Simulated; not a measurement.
# F6NaBiPb2, PBE: a self-consistent calculation at fixed positions

Program: an electronic-structure code (development build), plane waves with its own PAW datasets. The cell is a known structure type with other elements put in, then strained and with its atoms displaced. It was generated, and needn't be a real material.

## Input

Lengths are in Å, energies in eV and positions fractional. Keys for the starting density, mixing and convergence are left out.

```yaml
crystal:
  lattice:
    - [-0.00591, 4.370285, 4.333289]
    - [4.417343, -0.090338, 4.417716]
    - [4.296079, 4.333449, 0.030926]
  atoms:
    - { symbol: F, position: [0.741729, 0.246605, 0.247019] }
    - { symbol: F, position: [0.246341, 0.744773, 0.248844] }
    - { symbol: F, position: [0.274333, 0.762302, 0.739987] }
    - { symbol: F, position: [0.736679, 0.242515, 0.779648] }
    - { symbol: F, position: [0.250442, 0.249487, 0.752555] }
    - { symbol: F, position: [0.776583, 0.762418, 0.214981] }
    - { symbol: Na, position: [0.496716, 0.516163, 0.491034] }
    - { symbol: Bi, position: [0.99787, 0.003374, 0.003726] }
    - { symbol: Pb, position: [0.225468, 0.235512, 0.294676] }
    - { symbol: Pb, position: [0.756249, 0.728835, 0.724089] }
kpoints:
  mp_grid: { grid: [4, 4, 4], shift: [0.0, 0.5, 0.0] }
magnetization:
  spin_polarized: false
scf:
  occupations: { method: fermi_dirac }
  lower_state_search: "off"
hamiltonian:
  pseudopotentials: { kind: paw }
  xc: pbe
basis:
  ecutwfc: 420
```

## Result

- Free energy: -42546.9008 eV per cell, -4254.6901 eV per atom (its zero depends on the PAW datasets)
- Energy extrapolated to zero smearing: -42546.8212 eV per cell
- Valence electrons: 94
- k-points at the start of the run: 32
- Spin: not polarised

Electrons near each atom are the smooth valence density's integral over a sphere (radii in Å: F 0.96, Na 1.40, Bi 1.40, Pb 1.40). The spheres may overlap, only waves up to 11 Å⁻¹ are summed, and the values aren't ionic charges.

| Atom | Electrons |
|---|---|
| F 1 | 6.71 |
| F 2 | 6.70 |
| F 3 | 6.70 |
| F 4 | 6.70 |
| F 5 | 6.70 |
| F 6 | 6.74 |
| Na 7 | 8.57 |
| Bi 8 | 13.04 |
| Pb 9 | 11.75 |
| Pb 10 | 11.75 |

Long-wave Fourier components of the smooth valence density, as its integral over the cell times exp(-iG·r), in electrons:

| h k l | d, Å | Re | Im |
|---|---|---|---|
| 0 1 0 | 5.162 | 4.46 | 0.43 |
| 1 0 0 | 5.031 | 4.91 | 0.03 |
| 1 1 1 | 5.023 | 9.09 | 0.08 |
| 0 0 1 | 4.975 | 1.28 | -0.37 |
| 1 0 1 | 4.395 | 10.9 | 1.05 |
| 1 1 0 | 4.359 | 11.1 | -2.31 |
| 0 1 1 | 4.357 | 11.4 | -1.79 |
| 1 -1 0 | 3.140 | 19.1 | -0.17 |
| 1 2 1 | 3.123 | 18.7 | 3.92 |
| 0 1 -1 | 3.113 | 18.8 | 0.83 |
| 2 1 1 | 3.077 | 18.5 | 1.92 |
| 1 1 2 | 3.051 | 17.8 | 2.30 |
| 1 0 -1 | 3.042 | 18.1 | 6.28 |
| 1 -1 1 | 2.683 | -0.92 | -0.80 |

This state isn't known to be the ground state.
